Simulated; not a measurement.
# OF2, B3LYP: a self-consistent calculation at fixed positions

Program: an electronic-structure code (development build), plane waves with its own PAW datasets. The system is an isolated atom, molecule or cluster in a periodic box.

## Input

Lengths are in Å, energies in eV and positions fractional. Keys for the starting density, mixing and convergence are left out.

```yaml
crystal:
  lattice:
    - [11.481823, 0.0, 0.0]
    - [0.0, 11.481823, 0.0]
    - [0.0, 0.0, 11.481823]
  atoms:
    - { symbol: O, position: [0.5, 0.5, 0.5] }
    - { symbol: F, position: [0.5, 0.5, 0.598808707] }
    - { symbol: F, position: [0.5, 0.5, 0.401191293] }
kpoints:
  mp_grid: { grid: [1, 1, 1], shift: [0, 0, 0] }
magnetization:
  spin_polarized: false
scf:
  occupations: { method: fermi_dirac }
hamiltonian:
  pseudopotentials: { kind: paw }
  xc: b3lyp
basis:
  ecutwfc: 420
```

## Result

- Free energy: -2171.5890 eV per cell, -723.8630 eV per atom (its zero depends on the PAW datasets)
- Valence electrons: 20
- k-points at the start of the run: 1
- Spin: not polarised

Electrons near each atom are the smooth valence density's integral over a sphere (radii in Å: O 0.95, F 0.96). The spheres may overlap, only waves up to 11 Å⁻¹ are summed, and the values aren't ionic charges.

| Atom | Electrons |
|---|---|
| O 1 | 7.42 |
| F 2 | 7.36 |
| F 3 | 7.36 |

Long-wave Fourier components of the smooth valence density, as its integral over the cell times exp(-iG·r), in electrons:

| h k l | d, Å | Re | Im |
|---|---|---|---|
| 0 0 1 | 11.482 | -17.0 | 0.00 |
| 0 1 0 | 11.482 | -19.6 | 0.00 |
| 1 0 0 | 11.482 | -19.6 | 0.00 |
| 0 1 1 | 8.119 | 16.6 | 0.00 |
| 0 1 -1 | 8.119 | 16.6 | 0.00 |
| 1 0 1 | 8.119 | 16.6 | 0.00 |
| 1 0 -1 | 8.119 | 16.6 | 0.00 |
| 1 1 0 | 8.119 | 19.1 | 0.00 |
| 1 -1 0 | 8.119 | 19.1 | 0.00 |
| 1 1 1 | 6.629 | -16.3 | 0.00 |
| 1 1 -1 | 6.629 | -16.3 | 0.00 |
| 1 -1 1 | 6.629 | -16.3 | 0.00 |
| 1 -1 -1 | 6.629 | -16.3 | 0.00 |
| 0 0 2 | 5.741 | 9.54 | 0.00 |

This state isn't known to be the ground state.
